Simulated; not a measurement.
# Si8Li4Ca4, r2SCAN: a self-consistent calculation at fixed positions

Program: an electronic-structure code (development build), plane waves with its own PAW datasets. The cell is strained, with displaced atoms. It was generated, and needn't be a real material.

## Input

Lengths are in Å, energies in eV and positions fractional. Keys for the starting density, mixing and convergence are left out.

```yaml
crystal:
  lattice:
    - [8.15039, -0.145533, -0.006259]
    - [-0.069301, 3.759634, -0.02115]
    - [-0.008384, -0.059499, 10.455443]
  atoms:
    - { symbol: Si, position: [0.222426, 0.363644, 0.440714] }
    - { symbol: Si, position: [0.245206, 0.759597, 0.933351] }
    - { symbol: Si, position: [0.752549, 0.220886, 0.048938] }
    - { symbol: Si, position: [0.743599, 0.720579, 0.560013] }
    - { symbol: Li, position: [0.998632, 0.222252, 0.628363] }
    - { symbol: Li, position: [0.509132, 0.762353, 0.106115] }
    - { symbol: Li, position: [0.476323, 0.224847, 0.878163] }
    - { symbol: Li, position: [0.991908, 0.638991, 0.387268] }
    - { symbol: Si, position: [0.675429, 0.219401, 0.680629] }
    - { symbol: Si, position: [0.858301, 0.743458, 0.176696] }
    - { symbol: Si, position: [0.174313, 0.304265, 0.816725] }
    - { symbol: Si, position: [0.350814, 0.740028, 0.333431] }
    - { symbol: Ca, position: [0.129079, 0.190765, 0.120051] }
    - { symbol: Ca, position: [0.306605, 0.609017, 0.623092] }
    - { symbol: Ca, position: [0.617398, 0.183617, 0.39281] }
    - { symbol: Ca, position: [0.856114, 0.766229, 0.874921] }
kpoints:
  mp_grid: { grid: [3, 5, 2], shift: [0.0, 0.0, 0.0] }
magnetization:
  spin_polarized: false
scf:
  occupations: { method: fermi_dirac, width: 0.0153 }
  lower_state_search: "off"
hamiltonian:
  pseudopotentials: { kind: paw }
  xc: r2scan
basis:
  ecutwfc: 500
```

## Result

- Free energy: -13220.9283 eV per cell, -826.3080 eV per atom (its zero depends on the PAW datasets)
- Energy extrapolated to zero smearing: -13220.9246 eV per cell
- Valence electrons: 84
- k-points at the start of the run: 16
- Spin: not polarised

Electrons near each atom are the smooth valence density's integral over a sphere (radii in Å: Si 1.40, Li 1.40, Ca 1.40). The spheres may overlap, only waves up to 11 Å⁻¹ are summed, and the values aren't ionic charges.

| Atom | Electrons |
|---|---|
| Si 1 | 3.77 |
| Si 2 | 3.55 |
| Si 3 | 3.37 |
| Si 4 | 3.48 |
| Li 5 | 2.84 |
| Li 6 | 2.65 |
| Li 7 | 2.77 |
| Li 8 | 2.89 |
| Si 9 | 3.41 |
| Si 10 | 3.30 |
| Si 11 | 3.62 |
| Si 12 | 3.46 |
| Ca 13 | 8.52 |
| Ca 14 | 8.81 |
| Ca 15 | 8.55 |
| Ca 16 | 8.54 |

Long-wave Fourier components of the smooth valence density, as the integral over the cell of the density times exp(-iG·r), in electrons:

| h k l | d, Å | Re | Im |
|---|---|---|---|
| 0 0 1 | 10.455 | -0.66 | 1.94 |
| 1 0 0 | 8.146 | 2.79 | -1.94 |
| 1 0 -1 | 6.432 | 9.53 | 0.14 |
| 1 0 1 | 6.420 | 10.7 | 2.53 |
| 0 0 2 | 5.228 | 4.90 | 0.44 |
| 1 0 -2 | 4.403 | 8.84 | 4.57 |
| 1 0 2 | 4.396 | -11.3 | -2.84 |
| 2 0 0 | 4.073 | -9.58 | -2.22 |
| 2 0 -1 | 3.798 | 13.0 | 8.54 |
| 2 0 1 | 3.793 | -9.25 | -3.48 |
| 0 1 0 | 3.758 | -1.46 | -1.32 |
| 0 1 -1 | 3.549 | 12.2 | 6.56 |
| 0 1 1 | 3.523 | 0.32 | -3.06 |
| 0 0 3 | 3.485 | -0.99 | -2.65 |

This state isn't known to be the ground state.
